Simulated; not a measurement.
# La2Se4V2O2, LDA: a self-consistent calculation at fixed positions

Program: an electronic-structure code (development build), plane waves with its own PAW datasets. The cell is a slab in vacuum. It was generated, and needn't be a real material.

## Input

Lengths are in Å, energies in eV and positions fractional. Keys for the starting density, mixing and convergence are left out.

```yaml
crystal:
  lattice:
    - [8.222198, 0.0, 0.0]
    - [0.02703, 6.130293, 0.0]
    - [0.0, 0.0, 16.546689]
  atoms:
    - { symbol: La, position: [0.774857, 0.387809, 0.073211] }
    - { symbol: La, position: [0.229581, 0.397783, 0.21964] }
    - { symbol: Se, position: [0.801145, 0.898036, 0.017398] }
    - { symbol: Se, position: [0.173946, 0.078112, 0.032013] }
    - { symbol: Se, position: [0.550019, 0.140513, 0.18292] }
    - { symbol: Se, position: [0.467319, 0.600939, 0.10882] }
    - { symbol: V, position: [0.9915, 0.869869, 0.146859] }
    - { symbol: V, position: [0.484423, 0.97593, 0.030534] }
    - { symbol: O, position: [0.930019, 0.155711, 0.182446] }
    - { symbol: O, position: [0.065612, 0.570607, 0.128609] }
kpoints:
  mp_grid: { grid: [3, 3, 1], shift: [0.0, 0.5, 0.0] }
magnetization:
  spin_polarized: true
  magnetic_field: 8.53
scf:
  occupations: { method: methfessel_paxton, width: 0.135 }
hamiltonian:
  pseudopotentials: { kind: paw }
  xc: lda
basis:
  ecutwfc: 420
```

## Result

- Free energy: -40519.4088 eV per cell, -4051.9409 eV per atom (its zero depends on the PAW datasets)
- Energy extrapolated to zero smearing: -40519.4113 eV per cell
- Valence electrons: 124
- k-points at the start of the run: 5
- Spin: collinear
- Total spin moment of the cell: about 4.0 μB

Electrons near each atom are the smooth valence density's integral over a sphere (radii in Å: La 1.40, Se 1.40, V 1.40, O 0.95). The spheres may overlap, only waves up to 11 Å⁻¹ are summed, and the values aren't ionic charges. The spin moments are the program's own, from other spheres that don't overlap.

| Atom | Electrons | Spin moment, μB |
|---|---|---|
| La 1 | 8.11 | 0.03 |
| La 2 | 8.16 | 0.03 |
| Se 3 | 14.98 | -0.06 |
| Se 4 | 14.85 | -0.16 |
| Se 5 | 14.91 | -0.13 |
| Se 6 | 14.99 | -0.09 |
| V 7 | 12.22 | 1.28 |
| V 8 | 11.76 | 2.12 |
| O 9 | 5.51 | -0.11 |
| O 10 | 5.57 | -0.05 |

Long-wave Fourier components of the smooth valence density, as its integral over the cell times exp(-iG·r), in electrons:

| h k l | d, Å | Re | Im |
|---|---|---|---|
| 0 0 1 | 16.547 | 88.3 | -66.6 |
| 0 0 2 | 8.273 | 22.5 | -72.9 |
| 1 0 0 | 8.222 | -4.26 | 2.20 |
| 1 0 1 | 7.363 | -5.28 | 8.21 |
| 1 0 -1 | 7.363 | -0.36 | 2.12 |
| 0 1 0 | 6.130 | 26.5 | -3.19 |
| 1 0 2 | 5.832 | 0.89 | 10.7 |
| 1 0 -2 | 5.832 | -1.53 | 3.50 |
| 0 1 1 | 5.748 | 17.3 | 1.36 |
| 0 1 -1 | 5.748 | 33.0 | 8.31 |
| 0 0 3 | 5.516 | -8.66 | -34.2 |
| 0 1 2 | 4.926 | 22.6 | 9.87 |
| 0 1 -2 | 4.926 | 20.8 | 18.9 |
| 1 1 0 | 4.925 | -0.51 | 12.3 |

This state isn't known to be the ground state.
